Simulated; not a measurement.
# BrLaRb2O4, PBE: a self-consistent calculation at fixed positions

Program: an electronic-structure code (development build), plane waves with its own PAW datasets. The cell is a known structure type with other elements put in, at an estimated volume. It was generated, and needn't be a real material.

## Input

Lengths are in Å, energies in eV and positions fractional. Keys for the starting density, mixing and convergence are left out.

```yaml
crystal:
  lattice:
    - [4.116991, 0.0, 0.0]
    - [0.0, 4.116991, 0.0]
    - [0.0, 0.0, 9.684684]
  atoms:
    - { symbol: Br, position: [0.0, 0.0, 0.5] }
    - { symbol: La, position: [0.0, 0.0, 0.0] }
    - { symbol: Rb, position: [0.5, 0.5, 0.7256] }
    - { symbol: Rb, position: [0.5, 0.5, 0.2744] }
    - { symbol: O, position: [0.5, 0.0, 0.841] }
    - { symbol: O, position: [0.0, 0.5, 0.841] }
    - { symbol: O, position: [0.5, 0.0, 0.159] }
    - { symbol: O, position: [0.0, 0.5, 0.159] }
kpoints:
  mp_grid: { grid: [5, 5, 2], shift: [0.0, 0.0, 0.0] }
magnetization:
  spin_polarized: false
scf:
  occupations: { method: fermi_dirac, width: 0.0861 }
  lower_state_search: "off"
hamiltonian:
  pseudopotentials: { kind: paw }
  xc: pbe
total_charge: 2
basis:
  ecutwfc: 420
```

## Result

- Free energy: -17842.3942 eV per cell, -2230.2993 eV per atom (its zero depends on the PAW datasets)
- Energy extrapolated to zero smearing: -17842.1665 eV per cell
- Valence electrons: 58
- k-points at the start of the run: 12
- Spin: not polarised

Electrons near each atom are the smooth valence density's integral over a sphere (radii in Å: Br 1.40, La 1.40, Rb 1.40, O 0.95). The spheres may overlap, only waves up to 11 Å⁻¹ are summed, and the values aren't ionic charges.

| Atom | Electrons |
|---|---|
| Br 1 | 5.58 |
| La 2 | 8.03 |
| Rb 3 | 7.56 |
| Rb 4 | 7.56 |
| O 5 | 5.34 |
| O 6 | 5.34 |
| O 7 | 5.34 |
| O 8 | 5.34 |

Long-wave Fourier components of the smooth valence density, as its integral over the cell times exp(-iG·r), in electrons:

| h k l | d, Å | Re | Im |
|---|---|---|---|
| 0 0 1 | 9.685 | 13.4 | 0.00 |
| 0 0 2 | 4.842 | -9.36 | 0.00 |
| 0 1 0 | 4.117 | -1.10 | 0.00 |
| 1 0 0 | 4.117 | -1.10 | 0.00 |
| 0 1 1 | 3.789 | 3.39 | 0.00 |
| 0 1 -1 | 3.789 | 3.39 | 0.00 |
| 1 0 1 | 3.789 | 3.39 | 0.00 |
| 1 0 -1 | 3.789 | 3.39 | 0.00 |
| 0 0 3 | 3.228 | -12.7 | 0.00 |
| 0 1 2 | 3.137 | 15.7 | 0.00 |
| 0 1 -2 | 3.137 | 15.7 | 0.00 |
| 1 0 2 | 3.137 | 15.7 | 0.00 |
| 1 0 -2 | 3.137 | 15.7 | 0.00 |
| 1 1 0 | 2.911 | -2.81 | 0.00 |

This state isn't known to be the ground state.
